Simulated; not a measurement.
# Bi2Sc2, LDA with spin-orbit coupling: a self-consistent calculation at fixed positions

Program: an electronic-structure code (development build), plane waves with its own PAW datasets. The cell is a known structure type with other elements put in, then strained and with its atoms displaced. It was generated, and needn't be a real material.

## Input

Lengths are in Å, energies in eV and positions fractional. Keys for the starting density, mixing and convergence are left out.

```yaml
crystal:
  lattice:
    - [4.963326, -0.000984, 0.031674]
    - [-0.000984, 4.888327, -0.057457]
    - [0.030338, -0.055034, 4.735401]
  atoms:
    - { symbol: Bi, position: [0.419704, 0.495641, 0.986579] }
    - { symbol: Bi, position: [0.996307, 0.040875, 0.977147] }
    - { symbol: Sc, position: [0.988342, 0.402724, 0.533264] }
    - { symbol: Sc, position: [0.5068, 0.018737, 0.439747] }
kpoints:
  mp_grid: { grid: [4, 4, 4], shift: [0.5, 0.0, 0.5] }
magnetization:
  noncollinear: true
  spin_orbit: true
scf:
  occupations: { method: fermi_dirac, width: 0.0373 }
hamiltonian:
  pseudopotentials: { kind: paw_fr }
  xc: lda
basis:
  ecutwfc: 420
```

## Result

- Free energy: -28429.9489 eV per cell, -7107.4872 eV per atom (its zero depends on the PAW datasets)
- Energy extrapolated to zero smearing: -28429.9372 eV per cell
- Valence electrons: 52
- k-points at the start of the run: 32
- Spin: spinor wavefunctions, with every site's spin moment under 0.01 μB

Electrons near each atom are the smooth valence density's integral over a sphere (radii in Å: Bi 1.40, Sc 1.40). The spheres may overlap, only waves up to 11 Å⁻¹ are summed, and the values aren't ionic charges.

| Atom | Electrons |
|---|---|
| Bi 1 | 12.96 |
| Bi 2 | 13.00 |
| Sc 3 | 9.52 |
| Sc 4 | 9.40 |

Long-wave Fourier components of the smooth valence density, as its integral over the cell times exp(-iG·r), in electrons:

| h k l | d, Å | Re | Im |
|---|---|---|---|
| 1 0 0 | 4.963 | 1.45 | -4.33 |
| 0 1 0 | 4.887 | 1.13 | -9.26 |
| 0 0 1 | 4.734 | 6.39 | 1.22 |
| 1 -1 0 | 3.483 | 3.97 | 9.91 |
| 1 1 0 | 3.482 | 4.55 | -0.80 |
| 1 0 1 | 3.448 | 1.06 | -0.20 |
| 0 1 -1 | 3.441 | -2.14 | 5.62 |
| 1 0 -1 | 3.404 | 0.35 | -9.53 |
| 0 1 1 | 3.361 | -0.31 | -0.98 |
| 1 -1 1 | 2.840 | 22.8 | 5.53 |
| 1 1 -1 | 2.815 | 22.2 | 2.06 |
| 1 1 1 | 2.795 | 24.2 | 7.52 |
| 1 -1 -1 | 2.772 | 25.0 | 0.07 |
| 2 0 0 | 2.482 | 19.9 | 5.87 |

This state isn't known to be the ground state.
